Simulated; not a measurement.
# Te4K4P8Sb4Pt4, a composed functional: a self-consistent calculation at fixed positions

Program: an electronic-structure code (development build), plane waves with its own PAW datasets. The cell is a stack of two films. It was generated, and needn't be a real material.

## Input

Lengths are in Å, energies in eV and positions fractional. Keys for the starting density, mixing and convergence are left out.

```yaml
crystal:
  lattice:
    - [6.819614, 0.038827, -0.005099]
    - [0.038429, 6.701042, -0.013186]
    - [-0.010556, -0.027579, 14.017609]
  atoms:
    - { symbol: Te, position: [0.89837, 0.14026, 0.445335] }
    - { symbol: Te, position: [0.425238, 0.736932, 0.27528] }
    - { symbol: Te, position: [0.913322, 0.305468, 0.170001] }
    - { symbol: Te, position: [0.456553, 0.601894, 0.546606] }
    - { symbol: K, position: [0.905679, 0.427035, 0.630367] }
    - { symbol: K, position: [0.41364, 0.42459, 0.076719] }
    - { symbol: K, position: [0.936252, 0.626371, 0.356213] }
    - { symbol: K, position: [0.464164, 0.187621, 0.345134] }
    - { symbol: P, position: [0.178859, 0.825824, 0.047427] }
    - { symbol: P, position: [0.660191, 0.97358, 0.668764] }
    - { symbol: P, position: [0.234376, 0.013118, 0.665584] }
    - { symbol: P, position: [0.688508, 0.792776, 0.065236] }
    - { symbol: P, position: [0.91338, 0.895145, 0.563029] }
    - { symbol: P, position: [0.449577, 0.943231, 0.15307] }
    - { symbol: P, position: [0.893731, 0.934439, 0.15062] }
    - { symbol: P, position: [0.408322, 0.922025, 0.547969] }
    - { symbol: Sb, position: [0.705226, 0.410936, 0.922094] }
    - { symbol: Sb, position: [0.194323, 0.561341, 0.784907] }
    - { symbol: Sb, position: [0.035085, 0.944124, 0.930112] }
    - { symbol: Sb, position: [0.535072, 0.0561, 0.794197] }
    - { symbol: Pt, position: [0.299422, 0.238962, 0.928046] }
    - { symbol: Pt, position: [0.789879, 0.739717, 0.789126] }
    - { symbol: Pt, position: [0.420786, 0.718837, 0.912488] }
    - { symbol: Pt, position: [0.961578, 0.267441, 0.805539] }
kpoints:
  mp_grid: { grid: [3, 3, 2], shift: [0.5, 0.0, 0.5] }
magnetization:
  spin_polarized: false
scf:
  occupations: { method: fermi_dirac }
  lower_state_search: "off"
hamiltonian:
  pseudopotentials: { kind: paw }
  xc: { exchange: { pbe: 0.16, rpw86: 0.84 }, correlation: lyp }
basis:
  ecutwfc: 420
```

## Result

- Free energy: -116817.4674 eV per cell, -4867.3945 eV per atom (its zero depends on the PAW datasets)
- Energy extrapolated to zero smearing: -116817.2914 eV per cell
- Valence electrons: 272
- k-points at the start of the run: 9
- Spin: not polarised

Electrons near each atom are the smooth valence density's integral over a sphere (radii in Å: Te 1.40, K 1.40, P 1.39, Sb 1.40, Pt 1.40). The spheres may overlap, only waves up to 11 Å⁻¹ are summed, and the values aren't ionic charges.

| Atom | Electrons |
|---|---|
| Te 1 | 14.26 |
| Te 2 | 14.35 |
| Te 3 | 14.11 |
| Te 4 | 14.34 |
| K 5 | 7.99 |
| K 6 | 8.06 |
| K 7 | 7.83 |
| K 8 | 7.86 |
| P 9 | 4.97 |
| P 10 | 5.23 |
| P 11 | 4.52 |
| P 12 | 4.74 |
| P 13 | 4.51 |
| P 14 | 4.78 |
| P 15 | 4.65 |
| P 16 | 4.99 |
| Sb 17 | 13.10 |
| Sb 18 | 13.13 |
| Sb 19 | 13.45 |
| Sb 20 | 13.53 |
| Pt 21 | 16.97 |
| Pt 22 | 16.93 |
| Pt 23 | 16.98 |
| Pt 24 | 17.05 |

Long-wave Fourier components of the smooth valence density, as its integral over the cell times exp(-iG·r), in electrons:

| h k l | d, Å | Re | Im |
|---|---|---|---|
| 0 0 1 | 14.018 | 41.9 | 50.6 |
| 0 0 2 | 7.009 | -10.2 | 47.9 |
| 1 0 0 | 6.819 | -4.13 | 4.44 |
| 0 1 0 | 6.701 | -2.80 | 2.77 |
| 1 0 -1 | 6.136 | -1.98 | -20.9 |
| 1 0 1 | 6.129 | -5.35 | -7.54 |
| 0 1 -1 | 6.055 | -0.97 | -4.12 |
| 0 1 1 | 6.036 | -5.33 | -9.52 |
| 1 0 -2 | 4.891 | -16.1 | -11.4 |
| 1 0 2 | 4.884 | -4.36 | -14.2 |
| 0 1 -2 | 4.853 | -2.09 | -11.5 |
| 0 1 2 | 4.834 | 6.63 | -1.92 |
| 1 1 0 | 4.807 | 13.3 | -30.9 |
| 1 -1 0 | 4.752 | -4.79 | 35.4 |

This state isn't known to be the ground state.
